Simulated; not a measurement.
# LuO6RuBa2, r2SCAN: a self-consistent calculation at fixed positions

Program: an electronic-structure code (development build), plane waves with its own PAW datasets. The cell is strained, with displaced atoms. It was generated, and needn't be a real material.

## Input

Lengths are in Å, energies in eV and positions fractional. Keys for the starting density, mixing and convergence are left out.

```yaml
crystal:
  lattice:
    - [-0.041611, 4.193618, 4.144319]
    - [4.161331, -0.027829, 4.130537]
    - [4.143966, 4.162471, -0.010464]
  atoms:
    - { symbol: Lu, position: [0.997793, 0.008406, 0.990414] }
    - { symbol: O, position: [0.738359, 0.252468, 0.261901] }
    - { symbol: O, position: [0.246399, 0.742847, 0.264632] }
    - { symbol: O, position: [0.273933, 0.721713, 0.744508] }
    - { symbol: O, position: [0.731684, 0.266366, 0.738127] }
    - { symbol: O, position: [0.266079, 0.277348, 0.732636] }
    - { symbol: O, position: [0.733924, 0.745599, 0.260693] }
    - { symbol: Ru, position: [0.494319, 0.497302, 0.505064] }
    - { symbol: Ba, position: [0.250314, 0.25338, 0.249769] }
    - { symbol: Ba, position: [0.742758, 0.74883, 0.749849] }
kpoints:
  mp_grid: { grid: [4, 4, 4], shift: [0.5, 0.0, 0.5] }
magnetization:
  spin_polarized: false
scf:
  occupations: { method: fermi_dirac }
  lower_state_search: "off"
hamiltonian:
  pseudopotentials: { kind: paw }
  xc: r2scan
basis:
  ecutwfc: 500
```

## Result

- Free energy: -35985.7818 eV per cell, -3598.5782 eV per atom (its zero depends on the PAW datasets)
- Energy extrapolated to zero smearing: -35985.6549 eV per cell
- Valence electrons: 97
- k-points at the start of the run: 32
- Spin: not polarised

Electrons near each atom are the smooth valence density's integral over a sphere (radii in Å: Lu 1.40, O 0.95, Ru 1.40, Ba 1.40). The spheres may overlap, only waves up to 11 Å⁻¹ are summed, and the values aren't ionic charges.

| Atom | Electrons |
|---|---|
| Lu 1 | 23.23 |
| O 2 | 5.70 |
| O 3 | 5.68 |
| O 4 | 5.72 |
| O 5 | 5.71 |
| O 6 | 5.75 |
| O 7 | 5.69 |
| Ru 8 | 15.77 |
| Ba 9 | 7.36 |
| Ba 10 | 7.36 |

Long-wave Fourier components of the smooth valence density, as its integral over the cell times exp(-iG·r), in electrons:

| h k l | d, Å | Re | Im |
|---|---|---|---|
| 1 0 0 | 4.847 | 5.26 | -0.10 |
| 0 1 0 | 4.826 | 5.23 | -1.26 |
| 0 0 1 | 4.800 | 5.88 | 1.57 |
| 1 1 1 | 4.784 | 6.58 | 0.23 |
| 1 0 1 | 4.192 | 31.5 | 0.25 |
| 0 1 1 | 4.173 | 31.6 | -1.54 |
| 1 1 0 | 4.143 | 31.7 | 1.29 |
| 1 -1 0 | 2.978 | 24.4 | 2.35 |
| 1 0 -1 | 2.949 | 24.1 | 1.01 |
| 2 1 1 | 2.947 | 24.1 | 0.78 |
| 0 1 -1 | 2.945 | 24.0 | 0.38 |
| 1 1 2 | 2.937 | 23.8 | 0.91 |
| 1 2 1 | 2.932 | 24.1 | 0.05 |
| 2 0 1 | 2.536 | 6.83 | 1.33 |

This state isn't known to be the ground state.
